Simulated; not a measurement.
# RbF3O3MoNa2, r2SCAN: a self-consistent calculation at fixed positions

Program: an electronic-structure code (development build), plane waves with its own PAW datasets. The cell is a crystal's, with a point defect. It was generated, and needn't be a real material.

## Input

Lengths are in Å, energies in eV and positions fractional. Keys for the starting density, mixing and convergence are left out.

```yaml
crystal:
  lattice:
    - [-0.04003, -3.472173, 4.952205]
    - [2.962032, -1.888262, -4.997442]
    - [6.291465, 0.005482, -0.046732]
  atoms:
    - { symbol: Rb, position: [0.205128, 0.455175, 0.345053] }
    - { symbol: F, position: [0.854464, 0.011986, 0.673668] }
    - { symbol: F, position: [0.341887, 0.173057, 0.714283] }
    - { symbol: F, position: [0.1104, 0.485269, 0.681814] }
    - { symbol: O, position: [0.270839, 0.166998, 0.144755] }
    - { symbol: O, position: [0.728315, 0.989737, 0.125148] }
    - { symbol: O, position: [0.882154, 0.530255, 0.195773] }
    - { symbol: Mo, position: [0.96353, 0.953809, 0.015571] }
    - { symbol: Na, position: [0.75744, 0.472348, 0.770008] }
    - { symbol: Na, position: [0.466302, 0.035411, 0.481512] }
kpoints:
  mp_grid: { grid: [4, 4, 4], shift: [0.0, 0.5, 0.5] }
magnetization:
  spin_polarized: false
scf:
  occupations: { method: fermi_dirac, width: 0.0317 }
  lower_state_search: "off"
hamiltonian:
  pseudopotentials: { kind: paw }
  xc: r2scan
basis:
  ecutwfc: 500
```

## Result

- Free energy: -15362.4665 eV per cell, -1536.2467 eV per atom (its zero depends on the PAW datasets)
- Energy extrapolated to zero smearing: -15362.4665 eV per cell
- Valence electrons: 80
- k-points at the start of the run: 32
- Spin: not polarised

Electrons near each atom are the smooth valence density's integral over a sphere (radii in Å: Rb 1.40, F 0.96, O 0.95, Mo 1.40, Na 1.40). The spheres may overlap, only waves up to 11 Å⁻¹ are summed, and the values aren't ionic charges.

| Atom | Electrons |
|---|---|
| Rb 1 | 7.71 |
| F 2 | 6.73 |
| F 3 | 6.72 |
| F 4 | 6.73 |
| O 5 | 5.48 |
| O 6 | 5.69 |
| O 7 | 5.55 |
| Mo 8 | 12.80 |
| Na 9 | 8.23 |
| Na 10 | 8.24 |

Long-wave Fourier components of the smooth valence density, as its integral over the cell times exp(-iG·r), in electrons:

| h k l | d, Å | Re | Im |
|---|---|---|---|
| 0 0 1 | 5.223 | 2.18 | 4.83 |
| 0 1 1 | 5.016 | 12.0 | 2.60 |
| 1 0 0 | 5.005 | 13.0 | 1.19 |
| 1 -1 0 | 4.967 | 4.60 | -2.87 |
| 0 1 0 | 4.405 | 9.10 | -11.9 |
| 1 -1 -1 | 4.386 | 11.7 | -4.62 |
| 1 0 1 | 4.330 | 8.39 | 10.9 |
| 1 0 -1 | 3.165 | 14.9 | 7.50 |
| 0 1 2 | 3.143 | 19.1 | -3.39 |
| 1 -1 1 | 3.125 | 18.6 | -3.33 |
| 1 -2 -1 | 3.054 | 14.9 | 0.27 |
| 1 1 1 | 3.052 | 13.8 | 2.76 |
| 2 -1 0 | 3.024 | 8.23 | 7.28 |
| 0 1 -1 | 2.705 | -0.29 | 6.65 |

This state isn't known to be the ground state.
